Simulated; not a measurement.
# K2H8Si2, r2SCAN: a self-consistent calculation at fixed positions

Program: an electronic-structure code (development build), plane waves with its own PAW datasets. The cell is a known structure type with other elements put in, at an estimated volume. It was generated, and needn't be a real material.

## Input

Lengths are in Å, energies in eV and positions fractional. Keys for the starting density, mixing and convergence are left out.

```yaml
crystal:
  lattice:
    - [4.853868, 0.0, 0.0]
    - [0.0, 4.853868, 0.0]
    - [0.0, 0.0, 6.809571]
  atoms:
    - { symbol: K, position: [0.75, 0.25, 0.25] }
    - { symbol: K, position: [0.25, 0.75, 0.75] }
    - { symbol: H, position: [0.25, 0.54, 0.144] }
    - { symbol: H, position: [0.96, 0.25, 0.644] }
    - { symbol: H, position: [0.25, 0.96, 0.144] }
    - { symbol: H, position: [0.54, 0.25, 0.644] }
    - { symbol: H, position: [0.75, 0.46, 0.856] }
    - { symbol: H, position: [0.46, 0.75, 0.356] }
    - { symbol: H, position: [0.75, 0.04, 0.856] }
    - { symbol: H, position: [0.04, 0.75, 0.356] }
    - { symbol: Si, position: [0.75, 0.25, 0.75] }
    - { symbol: Si, position: [0.25, 0.75, 0.25] }
kpoints:
  mp_grid: { grid: [4, 4, 3], shift: [0.5, 0.5, 0.0] }
magnetization:
  spin_polarized: false
scf:
  occupations: { method: fermi_dirac }
  lower_state_search: "off"
hamiltonian:
  pseudopotentials: { kind: paw }
  xc: r2scan
basis:
  ecutwfc: 500
```

## Result

- Free energy: -4482.9597 eV per cell, -373.5800 eV per atom (its zero depends on the PAW datasets)
- Energy extrapolated to zero smearing: -4482.8851 eV per cell
- Valence electrons: 34
- k-points at the start of the run: 6
- Spin: not polarised

Electrons near each atom are the smooth valence density's integral over a sphere (radii in Å: K 1.40, H 0.66, Si 1.40). The spheres may overlap, only waves up to 11 Å⁻¹ are summed, and the values aren't ionic charges.

| Atom | Electrons |
|---|---|
| K 1 | 7.85 |
| K 2 | 7.85 |
| H 3 | 0.89 |
| H 4 | 0.89 |
| H 5 | 0.89 |
| H 6 | 0.89 |
| H 7 | 0.89 |
| H 8 | 0.89 |
| H 9 | 0.89 |
| H 10 | 0.89 |
| Si 11 | 5.16 |
| Si 12 | 5.16 |

Long-wave Fourier components of the smooth valence density, as its integral over the cell times exp(-iG·r), in electrons:

| h k l | d, Å | Re | Im |
|---|---|---|---|
| 0 1 1 | 3.953 | -5.18 | 0.00 |
| 0 1 -1 | 3.953 | 5.18 | 0.00 |
| 1 0 1 | 3.953 | 5.18 | 0.00 |
| 1 0 -1 | 3.953 | -5.18 | 0.00 |
| 1 1 0 | 3.432 | 15.7 | 0.00 |
| 1 -1 0 | 3.432 | -15.7 | 0.00 |
| 0 0 2 | 3.405 | -15.5 | 0.00 |
| 0 1 2 | 2.787 | -2.05 | 0.00 |
| 0 1 -2 | 2.787 | 2.05 | 0.00 |
| 1 0 2 | 2.787 | -2.05 | 0.00 |
| 1 0 -2 | 2.787 | 2.05 | 0.00 |
| 0 2 0 | 2.427 | -9.41 | 0.00 |
| 2 0 0 | 2.427 | -9.41 | 0.00 |
| 1 1 2 | 2.417 | -9.31 | 0.00 |

This state isn't known to be the ground state.
